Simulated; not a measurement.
# TbAl2Si2, PBE: a self-consistent calculation at fixed positions

Program: an electronic-structure code (development build), plane waves with its own PAW datasets. The cell is a known structure type with other elements put in, then strained and with its atoms displaced. It was generated, and needn't be a real material.

## Input

Lengths are in Å, energies in eV and positions fractional. Keys for the starting density, mixing and convergence are left out.

```yaml
crystal:
  lattice:
    - [4.085236, 0.045309, 0.0281]
    - [-2.003379, 3.48099, -0.018786]
    - [0.044959, -0.008749, 6.437669]
  atoms:
    - { symbol: Tb, position: [0.982876, 0.991546, 0.003429] }
    - { symbol: Al, position: [0.326237, 0.668714, 0.644048] }
    - { symbol: Al, position: [0.665307, 0.321387, 0.360351] }
    - { symbol: Si, position: [0.341831, 0.660866, 0.264932] }
    - { symbol: Si, position: [0.662139, 0.341864, 0.731288] }
kpoints:
  mp_grid: { grid: [5, 5, 3], shift: [0.5, 0.5, 0.0] }
magnetization:
  spin_polarized: false
scf:
  occupations: { method: fermi_dirac }
  lower_state_search: "off"
hamiltonian:
  pseudopotentials: { kind: paw }
  xc: pbe
basis:
  ecutwfc: 420
```

## Result

- Free energy: -12286.9248 eV per cell, -2457.3850 eV per atom (its zero depends on the PAW datasets)
- Energy extrapolated to zero smearing: -12286.5055 eV per cell
- Valence electrons: 33
- k-points at the start of the run: 38
- Spin: not polarised

Electrons near each atom are the smooth valence density's integral over a sphere (radii in Å: Tb 1.40, Al 1.40, Si 1.40). The spheres may overlap, only waves up to 11 Å⁻¹ are summed, and the values aren't ionic charges.

| Atom | Electrons |
|---|---|
| Tb 1 | 16.98 |
| Al 2 | 2.40 |
| Al 3 | 2.42 |
| Si 4 | 3.70 |
| Si 5 | 3.71 |

Long-wave Fourier components of the smooth valence density, as its integral over the cell times exp(-iG·r), in electrons:

| h k l | d, Å | Re | Im |
|---|---|---|---|
| 0 0 1 | 6.437 | 13.4 | -0.33 |
| 1 0 0 | 3.563 | 10.3 | 1.43 |
| 0 1 0 | 3.503 | 10.4 | 0.68 |
| 1 -1 0 | 3.495 | 10.6 | 0.72 |
| 0 0 2 | 3.219 | 9.30 | -0.59 |
| 1 0 1 | 3.132 | 11.2 | 1.05 |
| 1 0 -1 | 3.103 | 13.6 | 1.46 |
| 1 -1 1 | 3.089 | 13.9 | 0.42 |
| 0 1 -1 | 3.081 | 11.0 | 0.99 |
| 0 1 1 | 3.073 | 13.6 | 0.37 |
| 1 -1 -1 | 3.054 | 10.8 | 0.95 |
| 1 0 2 | 2.401 | 10.1 | 0.62 |
| 1 -1 2 | 2.383 | 9.75 | 0.10 |
| 1 0 -2 | 2.376 | 9.69 | 1.40 |

This state isn't known to be the ground state.
